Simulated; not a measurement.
# HoS2Rb, a composed functional: a self-consistent calculation at fixed positions

Program: an electronic-structure code (development build), plane waves with its own PAW datasets. The cell is a known structure type with other elements put in, at an estimated volume. It was generated, and needn't be a real material.

## Input

Lengths are in Å, energies in eV and positions fractional. Keys for the starting density, mixing and convergence are left out.

```yaml
crystal:
  lattice:
    - [1.98956, 3.446011, 0.0]
    - [-1.98956, 3.446011, 0.0]
    - [0.0, -2.297341, 7.549788]
  atoms:
    - { symbol: Ho, position: [0.5, 0.5, 0.5], spin: 4.0 }
    - { symbol: S, position: [0.2308, 0.2308, 0.6924] }
    - { symbol: S, position: [0.7692, 0.7692, 0.3076] }
    - { symbol: Rb, position: [0.0, 0.0, 0.0] }
kpoints:
  mp_grid: { grid: [3, 3, 1], shift: [0, 0, 0] }
magnetization:
  spin_polarized: true
scf:
  occupations: { method: gaussian, width: 0.0333 }
hamiltonian:
  pseudopotentials: { kind: paw }
  xc:
    exchange: pbe
    correlation: pbe
    exx: [{ coeff: 0.255, omega: 1.183 }, { coeff: 0.032 }]
basis:
  ecutwfc: 420
```

## Result

The hybrid ran on the mesh above. Its free energy and density were then corrected to a 5×5×3 mesh, by adding the change that a PBE run showed between the two meshes.

- Free energy: -16400.9684 eV per cell, -4100.2421 eV per atom (its zero depends on the PAW datasets)
- Valence electrons: 42
- Spin: collinear
- Total spin moment of the cell: about 4.0 μB

Electrons near each atom are the smooth valence density's integral over a sphere (radii in Å: Ho 1.40, S 1.32, Rb 1.40). The spheres may overlap, only waves up to 11 Å⁻¹ are summed, and the values aren't ionic charges. The spin moments are the program's own, from other spheres that don't overlap.

| Atom | Electrons | Spin moment, μB |
|---|---|---|
| Ho 1 | 18.75 | 3.97 |
| S 2 | 5.44 | 0.00 |
| S 3 | 5.44 | 0.00 |
| Rb 4 | 7.49 | 0.00 |

Long-wave Fourier components of the smooth valence density, as its integral over the cell times exp(-iG·r), in electrons:

| h k l | d, Å | Re | Im |
|---|---|---|---|
| 0 0 1 | 7.550 | -15.3 | 0.00 |
| 0 0 2 | 3.775 | 15.0 | 0.00 |
| 1 0 0 | 3.407 | -8.81 | 0.00 |
| 0 1 0 | 3.407 | -8.81 | 0.00 |
| 1 1 -1 | 3.407 | -8.81 | 0.00 |
| 1 0 -1 | 3.297 | 12.8 | 0.00 |
| 1 1 0 | 3.297 | 12.8 | 0.00 |
| 0 1 -1 | 3.297 | 12.8 | 0.00 |
| 1 0 1 | 2.944 | 21.9 | 0.00 |
| 0 1 1 | 2.944 | 21.9 | 0.00 |
| 1 1 -2 | 2.944 | 21.9 | 0.00 |
| 1 0 -2 | 2.743 | -6.31 | 0.00 |
| 0 1 -2 | 2.743 | -6.31 | 0.00 |
| 1 1 1 | 2.743 | -6.31 | 0.00 |

This state isn't known to be the ground state. An open f shell has many self-consistent states, and a run often ends in a higher one.
